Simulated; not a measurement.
# Br6TeCs2, PBE: a self-consistent calculation at fixed positions

Program: an electronic-structure code (development build), plane waves with its own PAW datasets. The cell is strained, with displaced atoms. It was generated, and needn't be a real material.

## Input

Lengths are in Å, energies in eV and positions fractional. Keys for the starting density, mixing and convergence are left out.

```yaml
crystal:
  lattice:
    - [-0.052755, 5.363919, 5.341991]
    - [5.432608, -0.085907, 5.375143]
    - [5.38481, 5.349273, -0.038109]
  atoms:
    - { symbol: Br, position: [0.755437, 0.244894, 0.260093] }
    - { symbol: Br, position: [0.245487, 0.767424, 0.244115] }
    - { symbol: Br, position: [0.250653, 0.725575, 0.768432] }
    - { symbol: Br, position: [0.736755, 0.269514, 0.734768] }
    - { symbol: Br, position: [0.232107, 0.253013, 0.761891] }
    - { symbol: Br, position: [0.798286, 0.745489, 0.239473] }
    - { symbol: Te, position: [0.003367, 0.983295, 0.989917] }
    - { symbol: Cs, position: [0.237188, 0.22943, 0.250441] }
    - { symbol: Cs, position: [0.76254, 0.725208, 0.743388] }
kpoints:
  mp_grid: { grid: [3, 3, 3], shift: [0.5, 0.5, 0.5] }
magnetization:
  spin_polarized: false
scf:
  occupations: { method: fermi_dirac }
  lower_state_search: "off"
hamiltonian:
  pseudopotentials: { kind: paw }
  xc: pbe
basis:
  ecutwfc: 420
```

## Result

- Free energy: -35029.5811 eV per cell, -3892.1757 eV per atom (its zero depends on the PAW datasets)
- Energy extrapolated to zero smearing: -35029.5810 eV per cell
- Valence electrons: 76
- k-points at the start of the run: 14
- Spin: not polarised

Electrons near each atom are the smooth valence density's integral over a sphere (radii in Å: Br 1.40, Te 1.40, Cs 1.40). The spheres may overlap, only waves up to 11 Å⁻¹ are summed, and the values aren't ionic charges.

| Atom | Electrons |
|---|---|
| Br 1 | 6.03 |
| Br 2 | 6.06 |
| Br 3 | 6.08 |
| Br 4 | 6.03 |
| Br 5 | 6.09 |
| Br 6 | 6.20 |
| Te 7 | 13.96 |
| Cs 8 | 6.69 |
| Cs 9 | 6.69 |

Long-wave Fourier components of the smooth valence density, as the integral over the cell of the density times exp(-iG·r), in electrons:

| h k l | d, Å | Re | Im |
|---|---|---|---|
| 0 1 0 | 6.304 | 12.3 | 1.10 |
| 1 0 0 | 6.252 | 16.9 | -0.52 |
| 0 0 1 | 6.231 | 14.0 | 0.83 |
| 1 1 1 | 6.172 | 13.0 | 1.58 |
| 0 1 1 | 5.434 | 11.3 | -0.38 |
| 1 0 1 | 5.399 | 11.3 | -3.23 |
| 1 1 0 | 5.377 | 11.7 | 0.42 |
| 1 -1 0 | 3.866 | 11.3 | -3.94 |
| 0 1 -1 | 3.835 | 11.4 | 4.44 |
| 1 0 -1 | 3.824 | 11.9 | -1.05 |
| 1 2 1 | 3.820 | 10.8 | 4.61 |
| 1 1 2 | 3.795 | 11.1 | 3.37 |
| 2 1 1 | 3.785 | 11.8 | 3.45 |
| 0 2 1 | 3.292 | 9.85 | 2.74 |

This state isn't known to be the ground state.
